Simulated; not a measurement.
# Ba4WNi2O12, r2SCAN: a self-consistent calculation at fixed positions

Program: an electronic-structure code (development build), plane waves with its own PAW datasets. The cell is a crystal's, with a point defect. It was generated, and needn't be a real material.

## Input

Lengths are in Å, energies in eV and positions fractional. Keys for the starting density, mixing and convergence are left out.

```yaml
crystal:
  lattice:
    - [-4.13949, 8.024028, 4.066448]
    - [3.93914, 0.001163, 3.863774]
    - [4.023553, 3.995671, -0.08325]
  atoms:
    - { symbol: Ba, position: [0.130708, 0.389959, 0.232997] }
    - { symbol: Ba, position: [0.627912, 0.86425, 0.244395] }
    - { symbol: Ba, position: [0.381532, 0.118044, 0.754101] }
    - { symbol: Ba, position: [0.867966, 0.603552, 0.753682] }
    - { symbol: W, position: [0.496851, 0.506518, 0.003317] }
    - { symbol: Ni, position: [0.257314, 0.741177, 0.518148] }
    - { symbol: Ni, position: [0.747449, 0.231593, 0.534752] }
    - { symbol: O, position: [0.37948, 0.650194, 0.218016] }
    - { symbol: O, position: [0.869562, 0.123467, 0.247812] }
    - { symbol: O, position: [0.120663, 0.858873, 0.25352] }
    - { symbol: O, position: [0.612422, 0.348929, 0.268506] }
    - { symbol: O, position: [0.127374, 0.913316, 0.748622] }
    - { symbol: O, position: [0.614414, 0.363136, 0.755764] }
    - { symbol: O, position: [0.38311, 0.620913, 0.753827] }
    - { symbol: O, position: [0.880731, 0.107945, 0.761146] }
    - { symbol: O, position: [0.123329, 0.344707, 0.773455] }
    - { symbol: O, position: [0.626862, 0.873627, 0.729865] }
    - { symbol: O, position: [0.381623, 0.137573, 0.241154] }
    - { symbol: O, position: [0.866085, 0.644885, 0.240417] }
kpoints:
  mp_grid: { grid: [2, 4, 4], shift: [0.0, 0.0, 0.0] }
magnetization:
  spin_polarized: false
scf:
  occupations: { method: fermi_dirac }
  lower_state_search: "off"
hamiltonian:
  pseudopotentials: { kind: paw }
  xc: r2scan
basis:
  ecutwfc: 500
```

## Result

- Free energy: -52771.1445 eV per cell, -2777.4287 eV per atom (its zero depends on the PAW datasets)
- Energy extrapolated to zero smearing: -52770.9420 eV per cell
- Valence electrons: 162
- k-points at the start of the run: 20
- Spin: not polarised

Electrons near each atom are the smooth valence density's integral over a sphere (radii in Å: Ba 1.40, W 1.40, Ni 1.38, O 0.95). The spheres may overlap, only waves up to 11 Å⁻¹ are summed, and the values aren't ionic charges.

| Atom | Electrons |
|---|---|
| Ba 1 | 7.40 |
| Ba 2 | 7.44 |
| Ba 3 | 7.46 |
| Ba 4 | 7.41 |
| W 5 | 13.20 |
| Ni 6 | 17.61 |
| Ni 7 | 17.90 |
| O 8 | 5.77 |
| O 9 | 5.42 |
| O 10 | 5.41 |
| O 11 | 5.72 |
| O 12 | 5.39 |
| O 13 | 5.74 |
| O 14 | 5.80 |
| O 15 | 5.44 |
| O 16 | 5.40 |
| O 17 | 5.76 |
| O 18 | 5.76 |
| O 19 | 5.42 |

Long-wave Fourier components of the smooth valence density, as its integral over the cell times exp(-iG·r), in electrons:

| h k l | d, Å | Re | Im |
|---|---|---|---|
| 1 0 0 | 9.397 | -15.5 | 0.45 |
| 1 0 1 | 4.835 | -9.80 | -1.80 |
| 0 1 1 | 4.783 | -7.87 | 1.29 |
| 0 1 0 | 4.719 | -6.98 | -0.29 |
| 2 0 0 | 4.699 | -19.3 | 1.28 |
| 0 0 1 | 4.672 | -17.6 | 4.97 |
| 1 1 1 | 4.544 | -16.5 | 2.52 |
| 1 -1 0 | 4.542 | -18.9 | 3.70 |
| 1 -1 -1 | 4.028 | 38.5 | 2.22 |
| 2 0 1 | 4.003 | 37.9 | -2.45 |
| 1 1 0 | 3.953 | 38.2 | 2.20 |
| 1 0 -1 | 3.740 | -5.66 | -1.93 |
| 2 -1 0 | 3.659 | -5.70 | 0.36 |
| 2 1 1 | 3.632 | -5.61 | -0.98 |

This state isn't known to be the ground state.
